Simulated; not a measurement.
# Si4Mn4Dy4, a composed functional: a self-consistent calculation at fixed positions

Program: an electronic-structure code (development build), plane waves with its own PAW datasets. The cell is a known structure type with other elements put in, at an estimated volume. It was generated, and needn't be a real material.

## Input

Lengths are in Å, energies in eV and positions fractional. Keys for the starting density, mixing and convergence are left out.

```yaml
crystal:
  lattice:
    - [6.869209, 0.0, 0.0]
    - [0.0, 3.996382, 0.0]
    - [0.0, 0.0, 7.899053]
  atoms:
    - { symbol: Si, position: [0.277, 0.25, 0.375] }
    - { symbol: Si, position: [0.223, 0.75, 0.875] }
    - { symbol: Si, position: [0.777, 0.25, 0.125] }
    - { symbol: Si, position: [0.723, 0.75, 0.625] }
    - { symbol: Mn, position: [0.116, 0.25, 0.0803] }
    - { symbol: Mn, position: [0.384, 0.75, 0.5803] }
    - { symbol: Mn, position: [0.616, 0.25, 0.4197] }
    - { symbol: Mn, position: [0.884, 0.75, 0.9197] }
    - { symbol: Dy, position: [0.022, 0.25, 0.676] }
    - { symbol: Dy, position: [0.478, 0.75, 0.176] }
    - { symbol: Dy, position: [0.522, 0.25, 0.824] }
    - { symbol: Dy, position: [0.978, 0.75, 0.324] }
kpoints:
  mp_grid: { grid: [3, 5, 3], shift: [0.0, 0.0, 0.5] }
magnetization:
  spin_polarized: false
scf:
  occupations: { method: methfessel_paxton, width: 0.0298 }
  lower_state_search: "off"
hamiltonian:
  pseudopotentials: { kind: paw }
  xc: { exchange: { rpbe: 0.14, b88: 0.86 }, correlation: lyp }
basis:
  ecutwfc: 420
```

## Result

- Free energy: -60665.9898 eV per cell, -5055.4992 eV per atom (its zero depends on the PAW datasets)
- Energy extrapolated to zero smearing: -60665.9898 eV per cell
- Valence electrons: 156
- k-points at the start of the run: 12
- Spin: not polarised

Electrons near each atom are the smooth valence density's integral over a sphere (radii in Å: Si 1.40, Mn 1.40, Dy 1.40). The spheres may overlap, only waves up to 11 Å⁻¹ are summed, and the values aren't ionic charges.

| Atom | Electrons |
|---|---|
| Si 1 | 3.57 |
| Si 2 | 3.57 |
| Si 3 | 3.57 |
| Si 4 | 3.57 |
| Mn 5 | 14.54 |
| Mn 6 | 14.54 |
| Mn 7 | 14.54 |
| Mn 8 | 14.54 |
| Dy 9 | 18.03 |
| Dy 10 | 18.03 |
| Dy 11 | 18.03 |
| Dy 12 | 18.03 |

Long-wave Fourier components of the smooth valence density, as its integral over the cell times exp(-iG·r), in electrons:

| h k l | d, Å | Re | Im |
|---|---|---|---|
| 1 0 1 | 5.183 | 5.95 | 0.00 |
| 1 0 -1 | 5.183 | 5.95 | 0.00 |
| 0 0 2 | 3.950 | -10.3 | 0.00 |
| 0 1 1 | 3.566 | 23.5 | 0.00 |
| 0 1 -1 | 3.566 | -23.5 | 0.00 |
| 2 0 0 | 3.435 | 52.6 | 0.00 |
| 1 0 2 | 3.424 | -25.3 | 0.00 |
| 1 0 -2 | 3.424 | 25.3 | 0.00 |
| 1 1 1 | 3.165 | -18.2 | 0.00 |
| 1 1 -1 | 3.165 | -18.2 | 0.00 |
| 1 -1 1 | 3.165 | 18.2 | 0.00 |
| 1 -1 -1 | 3.165 | 18.2 | 0.00 |
| 2 0 1 | 3.150 | -6.65 | 0.00 |
| 2 0 -1 | 3.150 | 6.65 | 0.00 |

A later search on this cell and these settings reached a state 19 meV per atom lower, so the state above isn't the ground state.
